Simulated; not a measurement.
# Mn, PBE: a self-consistent calculation at fixed positions

Program: an electronic-structure code (development build), plane waves with its own PAW datasets. The system is an isolated atom, molecule or cluster in a periodic box.

## Input

Lengths are in Å, energies in eV and positions fractional. Keys for the starting density, mixing and convergence are left out.

```yaml
crystal:
  lattice:
    - [9.782184, 0.0, 0.0]
    - [0.0, 8.328781, 0.0]
    - [0.0, 0.0, 8.938968]
  atoms:
    - { symbol: Mn, position: [0.932338, 0.903263, 0.058414] }
kpoints:
  mp_grid: { grid: [1, 1, 1], shift: [0.0, 0.0, 0.0] }
magnetization:
  spin_polarized: false
scf:
  occupations: { method: fermi_dirac, width: 0.0765 }
  lower_state_search: "off"
hamiltonian:
  pseudopotentials: { kind: paw }
  xc: pbe
basis:
  ecutwfc: 420
```

## Result

- Free energy: -3890.5817 eV per cell, -3890.5817 eV per atom (its zero depends on the PAW datasets)
- Energy extrapolated to zero smearing: -3890.2716 eV per cell
- Valence electrons: 15
- k-points at the start of the run: 1
- Spin: not polarised

Electrons near each atom are the smooth valence density's integral over a sphere (radii in Å: Mn 1.40). The spheres may overlap, only waves up to 11 Å⁻¹ are summed, and the values aren't ionic charges.

| Atom | Electrons |
|---|---|
| Mn 1 | 13.68 |

Long-wave Fourier components of the smooth valence density, as its integral over the cell times exp(-iG·r), in electrons:

| h k l | d, Å | Re | Im |
|---|---|---|---|
| 1 0 0 | 9.782 | 13.0 | 5.90 |
| 0 0 1 | 8.939 | 13.2 | -5.09 |
| 0 1 0 | 8.329 | 11.6 | 8.03 |
| 1 0 1 | 6.599 | 13.6 | 0.79 |
| 1 0 -1 | 6.599 | 9.55 | 9.68 |
| 1 1 0 | 6.342 | 6.91 | 11.6 |
| 1 -1 0 | 6.342 | 13.3 | -2.45 |
| 0 1 1 | 6.094 | 13.0 | 3.19 |
| 0 1 -1 | 6.094 | 7.52 | 11.1 |
| 1 1 1 | 5.172 | 10.1 | 7.97 |
| 1 1 -1 | 5.172 | 2.19 | 12.7 |
| 1 -1 1 | 5.172 | 11.0 | -6.74 |
| 1 -1 -1 | 5.172 | 12.7 | 2.36 |
| 2 0 0 | 4.891 | 8.39 | 9.55 |

This state isn't known to be the ground state.
